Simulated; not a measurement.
# Si8Lu4Pt8, PBE: a self-consistent calculation at fixed positions

Program: an electronic-structure code (development build), plane waves with its own PAW datasets. The cell is strained, with displaced atoms. It was generated, and needn't be a real material.

## Input

Lengths are in Å, energies in eV and positions fractional. Keys for the starting density, mixing and convergence are left out.

```yaml
crystal:
  lattice:
    - [1.841603, 6.013219, 4.768779]
    - [6.171614, -2.062904, 4.574577]
    - [2.166496, 1.901948, -4.775998]
  atoms:
    - { symbol: Si, position: [0.195519, 0.105311, 0.542267] }
    - { symbol: Si, position: [0.178603, 0.618897, 0.054794] }
    - { symbol: Si, position: [0.680557, 0.339433, 0.297435] }
    - { symbol: Si, position: [0.686442, 0.862039, 0.805142] }
    - { symbol: Si, position: [0.310671, 0.161304, 0.200439] }
    - { symbol: Si, position: [0.30942, 0.65459, 0.705833] }
    - { symbol: Si, position: [0.797913, 0.425363, 0.98147] }
    - { symbol: Si, position: [0.812871, 0.909991, 0.453193] }
    - { symbol: Lu, position: [0.006585, 0.981152, 0.991044] }
    - { symbol: Lu, position: [0.014754, 0.509116, 0.507052] }
    - { symbol: Lu, position: [0.502089, 0.252246, 0.744407] }
    - { symbol: Lu, position: [0.482544, 0.748896, 0.246492] }
    - { symbol: Pt, position: [0.381043, 0.440594, 0.324391] }
    - { symbol: Pt, position: [0.389401, 0.922416, 0.790602] }
    - { symbol: Pt, position: [0.869977, 0.1791, 0.560845] }
    - { symbol: Pt, position: [0.887933, 0.703611, 0.082675] }
    - { symbol: Pt, position: [0.1241, 0.321288, 0.955771] }
    - { symbol: Pt, position: [0.124219, 0.794743, 0.434075] }
    - { symbol: Pt, position: [0.624587, 0.047817, 0.185014] }
    - { symbol: Pt, position: [0.608283, 0.57904, 0.661804] }
kpoints:
  mp_grid: { grid: [3, 3, 4], shift: [0.5, 0.0, 0.5] }
magnetization:
  spin_polarized: false
scf:
  occupations: { method: cold, width: 0.0366 }
  lower_state_search: "off"
hamiltonian:
  pseudopotentials: { kind: paw }
  xc: pbe
basis:
  ecutwfc: 420
```

## Result

- Free energy: -164213.6878 eV per cell, -8210.6844 eV per atom (its zero depends on the PAW datasets)
- Energy extrapolated to zero smearing: -164213.6870 eV per cell
- Valence electrons: 276
- k-points at the start of the run: 18
- Spin: not polarised

Electrons near each atom are the smooth valence density's integral over a sphere (radii in Å: Si 1.40, Lu 1.40, Pt 1.40). The spheres may overlap, only waves up to 11 Å⁻¹ are summed, and the values aren't ionic charges.

| Atom | Electrons |
|---|---|
| Si 1 | 3.88 |
| Si 2 | 4.56 |
| Si 3 | 4.32 |
| Si 4 | 4.43 |
| Si 5 | 4.28 |
| Si 6 | 4.59 |
| Si 7 | 3.73 |
| Si 8 | 4.65 |
| Lu 9 | 22.91 |
| Lu 10 | 22.90 |
| Lu 11 | 22.88 |
| Lu 12 | 22.94 |
| Pt 13 | 17.61 |
| Pt 14 | 17.57 |
| Pt 15 | 17.45 |
| Pt 16 | 17.68 |
| Pt 17 | 17.44 |
| Pt 18 | 17.71 |
| Pt 19 | 17.65 |
| Pt 20 | 17.52 |

Long-wave Fourier components of the smooth valence density, as its integral over the cell times exp(-iG·r), in electrons:

| h k l | d, Å | Re | Im |
|---|---|---|---|
| 1 0 0 | 7.423 | -2.27 | -5.60 |
| 0 1 0 | 7.285 | -0.07 | 10.7 |
| 1 1 0 | 6.215 | 3.71 | 11.1 |
| 0 0 1 | 5.338 | -5.25 | -2.21 |
| 0 1 -1 | 4.906 | 2.76 | -1.71 |
| 1 1 -1 | 4.744 | -33.0 | -0.84 |
| 1 -1 0 | 4.560 | -3.35 | 4.32 |
| 1 0 -1 | 4.513 | 5.91 | 3.26 |
| 1 0 1 | 4.174 | 3.83 | -2.10 |
| 0 1 1 | 3.883 | 70.3 | 2.95 |
| 2 1 0 | 3.801 | -5.87 | 12.0 |
| 1 2 0 | 3.745 | 61.2 | 2.51 |
| 2 0 0 | 3.711 | 73.2 | -2.07 |
| 1 -1 1 | 3.653 | 61.6 | -1.71 |

This state isn't known to be the ground state.
